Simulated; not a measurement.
# C3SH4, a composed functional: a self-consistent calculation at fixed positions

Program: an electronic-structure code (development build), plane waves with its own PAW datasets. The system is an isolated atom, molecule or cluster in a periodic box.

## Input

Lengths are in Å, energies in eV and positions fractional. Keys for the starting density, mixing and convergence are left out.

```yaml
crystal:
  lattice:
    - [14.67907, 0.0, 0.0]
    - [0.0, 11.446373, 0.0]
    - [0.0, 0.0, 10.796279]
  atoms:
    - { symbol: C, position: [0.373128663, 0.461944704, 0.510241827] }
    - { symbol: S, position: [0.416306011, 0.598101825, 0.523709363] }
    - { symbol: C, position: [0.539872547, 0.580757656, 0.519653114] }
    - { symbol: C, position: [0.605917133, 0.556683076, 0.524928726] }
    - { symbol: H, position: [0.358553913, 0.439858214, 0.426098324] }
    - { symbol: H, position: [0.421084201, 0.401898175, 0.547456794] }
    - { symbol: H, position: [0.313390181, 0.456820393, 0.573901676] }
    - { symbol: H, position: [0.686609819, 0.532191159, 0.522890047] }
kpoints:
  mp_grid: { grid: [1, 1, 1], shift: [0.0, 0.0, 0.0] }
magnetization:
  spin_polarized: false
scf:
  occupations: { method: fixed }
  lower_state_search: "off"
hamiltonian:
  pseudopotentials: { kind: paw }
  xc: { exchange: r2scan, correlation: pbesol }
basis:
  ecutwfc: 500
```

## Result

- Free energy: -1724.6587 eV per cell, -215.5823 eV per atom (its zero depends on the PAW datasets)
- Valence electrons: 22
- k-points at the start of the run: 1
- Spin: not polarised

Electrons near each atom are the smooth valence density's integral over a sphere (radii in Å: C 1.06, S 1.32, H 0.66). The spheres may overlap, only waves up to 11 Å⁻¹ are summed, and the values aren't ionic charges.

| Atom | Electrons |
|---|---|
| C 1 | 4.82 |
| S 2 | 5.82 |
| C 3 | 5.01 |
| C 4 | 5.00 |
| H 5 | 1.06 |
| H 6 | 0.91 |
| H 7 | 0.85 |
| H 8 | 0.70 |

Long-wave Fourier components of the smooth valence density, as its integral over the cell times exp(-iG·r), in electrons:

| h k l | d, Å | Re | Im |
|---|---|---|---|
| 1 0 0 | 14.679 | -17.0 | -3.53 |
| 0 1 0 | 11.446 | -18.8 | 4.77 |
| 0 0 1 | 10.796 | -20.5 | 2.57 |
| 1 1 0 | 9.027 | 13.2 | -1.45 |
| 1 -1 0 | 9.027 | 15.6 | 7.20 |
| 1 0 1 | 8.697 | 16.0 | 1.18 |
| 1 0 -1 | 8.697 | 15.7 | 5.15 |
| 0 1 1 | 7.854 | 16.9 | -6.63 |
| 0 1 -1 | 7.854 | 18.4 | -2.28 |
| 2 0 0 | 7.340 | 5.78 | 4.48 |
| 1 1 1 | 6.925 | -11.8 | 3.05 |
| 1 1 -1 | 6.925 | -12.9 | -0.13 |
| 1 -1 1 | 6.925 | -15.4 | -4.88 |
| 1 -1 -1 | 6.925 | -13.9 | -8.35 |

This state isn't known to be the ground state.
